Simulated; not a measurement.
# Ta2N2, PBE: a self-consistent calculation at fixed positions

Program: an electronic-structure code (development build), plane waves with its own PAW datasets. The cell is a slab in vacuum. It was generated, and needn't be a real material.

## Input

Lengths are in Å, energies in eV and positions fractional. Keys for the starting density, mixing and convergence are left out.

```yaml
crystal:
  lattice:
    - [3.072403, 0.0, 0.0]
    - [1.528191, 2.680975, 0.0]
    - [0.0, 0.0, 13.998697]
  atoms:
    - { symbol: Ta, position: [0.287762, 0.236246, 0.132509] }
    - { symbol: Ta, position: [0.576304, 0.609012, 0.310529] }
    - { symbol: "N", position: [0.594249, 0.598428, 0.044889] }
    - { symbol: "N", position: [0.944203, 0.892142, 0.217514] }
kpoints:
  mp_grid: { grid: [7, 7, 1], shift: [0.0, 0.0, 0.0] }
magnetization:
  spin_polarized: false
scf:
  occupations: { method: fermi_dirac }
  lower_state_search: "off"
hamiltonian:
  pseudopotentials: { kind: paw }
  xc: pbe
basis:
  ecutwfc: 420
```

## Result

- Free energy: -20633.4130 eV per cell, -5158.3533 eV per atom (its zero depends on the PAW datasets)
- Energy extrapolated to zero smearing: -20633.3907 eV per cell
- Valence electrons: 36
- k-points at the start of the run: 25
- Spin: not polarised

Electrons near each atom are the smooth valence density's integral over a sphere (radii in Å: Ta 1.40, N 1.02). The spheres may overlap, only waves up to 11 Å⁻¹ are summed, and the values aren't ionic charges.

| Atom | Electrons |
|---|---|
| Ta 1 | 11.64 |
| Ta 2 | 11.25 |
| N 3 | 4.76 |
| N 4 | 5.16 |

Long-wave Fourier components of the smooth valence density, as its integral over the cell times exp(-iG·r), in electrons:

| h k l | d, Å | Re | Im |
|---|---|---|---|
| 0 0 1 | 13.999 | 9.52 | -27.0 |
| 0 0 2 | 6.999 | -9.45 | -7.65 |
| 0 0 3 | 4.666 | 1.58 | -1.36 |
| 0 0 4 | 3.500 | -2.92 | -6.98 |
| 0 0 5 | 2.800 | -5.74 | 2.37 |
| 0 1 0 | 2.681 | -3.84 | 1.55 |
| 1 0 0 | 2.669 | -5.86 | -0.22 |
| 1 1 0 | 2.662 | -0.75 | -4.39 |
| 0 1 1 | 2.633 | 1.39 | -0.89 |
| 0 1 -1 | 2.633 | -1.51 | -4.73 |
| 1 0 1 | 2.622 | -1.18 | 0.74 |
| 1 0 -1 | 2.622 | -0.78 | -5.98 |
| 1 1 1 | 2.615 | -5.27 | 0.41 |
| 1 1 -1 | 2.615 | -0.78 | -0.10 |

This state isn't known to be the ground state.
